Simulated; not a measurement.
# Pb2Mn2N6, PBEsol +U: a self-consistent calculation at fixed positions

Program: an electronic-structure code (development build), plane waves with its own PAW datasets. The cell is a known structure type with other elements put in, at an estimated volume. It was generated, and needn't be a real material.

## Input

Lengths are in Å, energies in eV and positions fractional. Keys for the starting density, mixing and convergence are left out.

```yaml
crystal:
  lattice:
    - [3.81820716, 0.0, 0.0]
    - [0.0, 3.81820716, 0.0]
    - [0.0, 0.0, 9.3362545]
  atoms:
    - { symbol: Pb, position: [0.0, 0.0, 0.0], spin: 0.0 }
    - { symbol: Pb, position: [0.0, 0.0, 0.5], spin: 0.0 }
    - { symbol: Mn, position: [0.5, 0.5, 0.28385], spin: 4.5 }
    - { symbol: Mn, position: [0.5, 0.5, 0.78385], spin: 4.5 }
    - { symbol: "N", position: [0.5, 0.5, 0.10435], spin: 0.0 }
    - { symbol: "N", position: [0.5, 0.5, 0.60435], spin: 0.0 }
    - { symbol: "N", position: [0.5, 0.0, 0.34595], spin: 0.0 }
    - { symbol: "N", position: [0.5, 0.0, 0.84595], spin: 0.0 }
    - { symbol: "N", position: [0.0, 0.5, 0.34595], spin: 0.0 }
    - { symbol: "N", position: [0.0, 0.5, 0.84595], spin: 0.0 }
kpoints:
  mp_grid: { grid: [5, 5, 2], shift: [0.5, 0.5, 0.0] }
magnetization:
  spin_polarized: true
scf:
  occupations: { method: fermi_dirac }
hamiltonian:
  pseudopotentials: { kind: paw }
  xc: pbesol
  hubbard:
    projectors: all-electron-ortho-atomic
    sites: [{ species: Mn, l: d, u_eff: 1.95 }]
basis:
  ecutwfc: 420
```

## Result

- Free energy: -33508.0125 eV per cell, -3350.8012 eV per atom (its zero depends on the PAW datasets)
- Energy extrapolated to zero smearing: -33507.9113 eV per cell
- Valence electrons: 88
- k-points at the start of the run: 12
- Spin: collinear
- Total spin moment of the cell: about 1.7 μB

Electrons near each atom are the smooth valence density's integral over a sphere (radii in Å: Pb 1.40, Mn 1.40, N 1.02). The spheres may overlap, only waves up to 11 Å⁻¹ are summed, and the values aren't ionic charges. The spin moments are the program's own, from other spheres that don't overlap.

| Atom | Electrons | Spin moment, μB |
|---|---|---|
| Pb 1 | 11.98 | -0.03 |
| Pb 2 | 11.98 | -0.03 |
| Mn 3 | 15.68 | 1.69 |
| Mn 4 | 15.68 | 1.69 |
| N 5 | 4.68 | -0.46 |
| N 6 | 4.68 | -0.46 |
| N 7 | 4.68 | -0.27 |
| N 8 | 4.68 | -0.27 |
| N 9 | 4.68 | -0.27 |
| N 10 | 4.68 | -0.27 |

Long-wave Fourier components of the smooth valence density, as its integral over the cell times exp(-iG·r), in electrons:

| h k l | d, Å | Re | Im |
|---|---|---|---|
| 0 0 2 | 4.668 | -6.02 | 18.0 |
| 0 1 0 | 3.818 | -12.6 | 0.00 |
| 1 0 0 | 3.818 | -12.6 | 0.00 |
| 0 1 2 | 2.955 | 31.6 | -2.05 |
| 0 1 -2 | 2.955 | 31.6 | 2.05 |
| 1 0 2 | 2.955 | 31.6 | -2.05 |
| 1 0 -2 | 2.955 | 31.6 | 2.05 |
| 1 1 0 | 2.700 | 26.2 | 0.00 |
| 1 -1 0 | 2.700 | 26.2 | 0.00 |
| 1 1 2 | 2.337 | 0.26 | -7.56 |
| 1 1 -2 | 2.337 | 0.26 | 7.56 |
| 1 -1 2 | 2.337 | 0.26 | -7.56 |
| 1 -1 -2 | 2.337 | 0.26 | 7.56 |
| 0 0 4 | 2.334 | 10.4 | -22.0 |

This state isn't known to be the ground state.
